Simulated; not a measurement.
# B2Lu, PBEsol: a self-consistent calculation at fixed positions

Program: an electronic-structure code (development build), plane waves with its own PAW datasets. The cell is a known structure type with other elements put in, at an estimated volume, with no exact symmetry. It was generated, and needn't be a real material.

## Input

Lengths are in Å, energies in eV and positions fractional. Keys for the starting density, mixing and convergence are left out.

```yaml
crystal:
  lattice:
    - [3.2061069, -0.00087277, 0.01715319]
    - [-1.60380952, 2.77523843, -0.03814756]
    - [0.01959495, -0.03900637, 3.63338753]
  atoms:
    - { symbol: B, position: [0.307513, 0.674286, 0.543596] }
    - { symbol: B, position: [0.679878, 0.326438, 0.499702] }
    - { symbol: Lu, position: [0.010061, 0.981976, 0.963703] }
kpoints:
  mp_grid: { grid: [6, 6, 5], shift: [0.5, 0.5, 0.5] }
magnetization:
  spin_polarized: false
scf:
  occupations: { method: cold, width: 0.0166 }
  lower_state_search: "off"
hamiltonian:
  pseudopotentials: { kind: paw }
  xc: pbesol
basis:
  ecutwfc: 420
```

## Result

- Free energy: -14918.5155 eV per cell, -4972.8385 eV per atom (its zero depends on the PAW datasets)
- Energy extrapolated to zero smearing: -14918.5155 eV per cell
- Valence electrons: 31
- k-points at the start of the run: 90
- Spin: not polarised

Electrons near each atom are the smooth valence density's integral over a sphere (radii in Å: B 1.15, Lu 1.40). The spheres may overlap, only waves up to 11 Å⁻¹ are summed, and the values aren't ionic charges.

| Atom | Electrons |
|---|---|
| B 1 | 3.20 |
| B 2 | 3.13 |
| Lu 3 | 23.40 |

Long-wave Fourier components of the smooth valence density, as the integral over the cell of the density times exp(-iG·r), in electrons:

| h k l | d, Å | Re | Im |
|---|---|---|---|
| 0 0 1 | 3.633 | 15.0 | 4.87 |
| 1 -1 0 | 2.776 | 14.5 | -2.96 |
| 1 0 0 | 2.776 | 15.4 | -1.09 |
| 0 1 0 | 2.774 | 15.1 | 1.87 |
| 0 1 -1 | 2.228 | 14.7 | -1.46 |
| 1 -1 1 | 2.228 | 14.7 | 0.62 |
| 1 0 -1 | 2.207 | 13.5 | -3.86 |
| 1 0 1 | 2.204 | 14.3 | 2.17 |
| 1 -1 -1 | 2.185 | 13.6 | -5.12 |
| 0 1 1 | 2.182 | 13.3 | 4.45 |
| 0 0 2 | 1.816 | 10.6 | 4.72 |
| 2 -1 0 | 1.603 | 9.37 | -2.23 |
| 1 -2 0 | 1.602 | 9.27 | -2.68 |
| 1 1 0 | 1.602 | 9.59 | 0.48 |

This state isn't known to be the ground state.
